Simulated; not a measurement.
# Si2LuPt2, PBE: a self-consistent calculation at fixed positions

Program: an electronic-structure code (development build), plane waves with its own PAW datasets. The cell matches entry 1538219 of the Crystallography Open Database, at 0.999 times its volume per atom.

## Input

Lengths are in Å, energies in eV and positions fractional. Keys for the starting density, mixing and convergence are left out.

```yaml
crystal:
  lattice:
    - [0.0, 4.093409, 0.0]
    - [4.093409, 0.0, 0.0]
    - [2.046705, 2.046705, -4.967177]
  atoms:
    - { symbol: Si, position: [0.37, 0.37, 0.26] }
    - { symbol: Si, position: [0.63, 0.63, 0.74] }
    - { symbol: Lu, position: [0.0, 0.0, 0.0] }
    - { symbol: Pt, position: [0.75, 0.25, 0.5] }
    - { symbol: Pt, position: [0.25, 0.75, 0.5] }
kpoints:
  mp_grid: { grid: [5, 5, 4], shift: [0.0, 0.0, 0.5] }
magnetization:
  spin_polarized: false
scf:
  occupations: { method: fermi_dirac }
  lower_state_search: "off"
hamiltonian:
  pseudopotentials: { kind: paw }
  xc: pbe
basis:
  ecutwfc: 420
```

## Result

- Free energy: -41054.3451 eV per cell, -8210.8690 eV per atom (its zero depends on the PAW datasets)
- Energy extrapolated to zero smearing: -41054.3014 eV per cell
- Valence electrons: 69
- k-points at the start of the run: 30
- Spin: not polarised

Electrons near each atom are the smooth valence density's integral over a sphere (radii in Å: Si 1.40, Lu 1.40, Pt 1.40). The spheres may overlap, only waves up to 11 Å⁻¹ are summed, and the values aren't ionic charges.

| Atom | Electrons |
|---|---|
| Si 1 | 4.03 |
| Si 2 | 4.03 |
| Lu 3 | 22.79 |
| Pt 4 | 17.43 |
| Pt 5 | 17.43 |

Long-wave Fourier components of the smooth valence density, as its integral over the cell times exp(-iG·r), in electrons:

| h k l | d, Å | Re | Im |
|---|---|---|---|
| 0 0 1 | 4.967 | -8.63 | 0.00 |
| 0 1 0 | 3.785 | 16.8 | 0.00 |
| 0 1 1 | 3.785 | 16.8 | 0.00 |
| 1 0 0 | 3.785 | 16.8 | 0.00 |
| 1 0 1 | 3.785 | 16.8 | 0.00 |
| 1 -1 0 | 2.894 | -2.36 | 0.00 |
| 1 1 1 | 2.894 | -2.36 | 0.00 |
| 0 1 2 | 2.575 | 16.5 | 0.00 |
| 0 1 -1 | 2.575 | 16.5 | 0.00 |
| 1 0 2 | 2.575 | 16.5 | 0.00 |
| 1 0 -1 | 2.575 | 16.5 | 0.00 |
| 1 1 2 | 2.501 | 32.9 | 0.00 |
| 1 -1 1 | 2.501 | 32.9 | 0.00 |
| 1 -1 -1 | 2.501 | 32.9 | 0.00 |

This state isn't known to be the ground state.
